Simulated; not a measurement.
# Sr2CaRuO6, r2SCAN: a self-consistent calculation at fixed positions

Program: an electronic-structure code (development build), plane waves with its own PAW datasets. The cell is a known structure type with other elements put in, then strained and with its atoms displaced. It was generated, and needn't be a real material.

## Input

Lengths are in Å, energies in eV and positions fractional. Keys for the starting density, mixing and convergence are left out.

```yaml
crystal:
  lattice:
    - [0.054892, 4.21637, 4.168809]
    - [4.152108, 0.007517, 4.216184]
    - [4.139887, 4.251523, 0.019739]
  atoms:
    - { symbol: Sr, position: [0.279755, 0.215433, 0.195371] }
    - { symbol: Sr, position: [0.717293, 0.764001, 0.780961] }
    - { symbol: Ca, position: [0.529761, 0.450926, 0.502253] }
    - { symbol: Ru, position: [0.982906, 0.970997, 0.009431] }
    - { symbol: O, position: [0.842027, 0.205347, 0.235661] }
    - { symbol: O, position: [0.245911, 0.740468, 0.234104] }
    - { symbol: O, position: [0.215184, 0.773144, 0.762441] }
    - { symbol: O, position: [0.742353, 0.283571, 0.773277] }
    - { symbol: O, position: [0.206072, 0.288153, 0.817252] }
    - { symbol: O, position: [0.751717, 0.801478, 0.176524] }
kpoints:
  mp_grid: { grid: [4, 4, 4], shift: [0.0, 0.5, 0.0] }
magnetization:
  spin_polarized: false
scf:
  occupations: { method: methfessel_paxton, width: 0.0907 }
  lower_state_search: "off"
hamiltonian:
  pseudopotentials: { kind: paw }
  xc: r2scan
basis:
  ecutwfc: 500
```

## Result

- Free energy: -18239.0520 eV per cell, -1823.9052 eV per atom (its zero depends on the PAW datasets)
- Energy extrapolated to zero smearing: -18239.0511 eV per cell
- Valence electrons: 82
- k-points at the start of the run: 32
- Spin: not polarised

Electrons near each atom are the smooth valence density's integral over a sphere (radii in Å: Sr 1.40, Ca 1.40, Ru 1.40, O 0.95). The spheres may overlap, only waves up to 11 Å⁻¹ are summed, and the values aren't ionic charges.

| Atom | Electrons |
|---|---|
| Sr 1 | 8.09 |
| Sr 2 | 7.95 |
| Ca 3 | 8.96 |
| Ru 4 | 16.11 |
| O 5 | 5.67 |
| O 6 | 5.60 |
| O 7 | 5.67 |
| O 8 | 5.65 |
| O 9 | 5.66 |
| O 10 | 5.84 |

Long-wave Fourier components of the smooth valence density, as its integral over the cell times exp(-iG·r), in electrons:

| h k l | d, Å | Re | Im |
|---|---|---|---|
| 1 1 1 | 4.855 | 0.33 | 1.73 |
| 0 1 0 | 4.843 | 8.39 | -0.04 |
| 0 0 1 | 4.823 | 15.6 | -0.20 |
| 1 0 0 | 4.769 | 7.91 | 1.98 |
| 1 0 1 | 4.230 | 15.4 | -2.30 |
| 1 1 0 | 4.182 | 16.4 | 3.26 |
| 0 1 1 | 4.118 | 16.6 | -2.47 |
| 0 1 -1 | 2.984 | 15.7 | 7.37 |
| 1 1 2 | 2.966 | 12.1 | 4.74 |
| 2 1 1 | 2.964 | 13.2 | 2.05 |
| 1 2 1 | 2.958 | 13.2 | 10.6 |
| 1 -1 0 | 2.936 | 14.8 | 0.54 |
| 1 0 -1 | 2.911 | 16.0 | 1.16 |
| 1 0 2 | 2.550 | 2.33 | 1.78 |

This state isn't known to be the ground state.
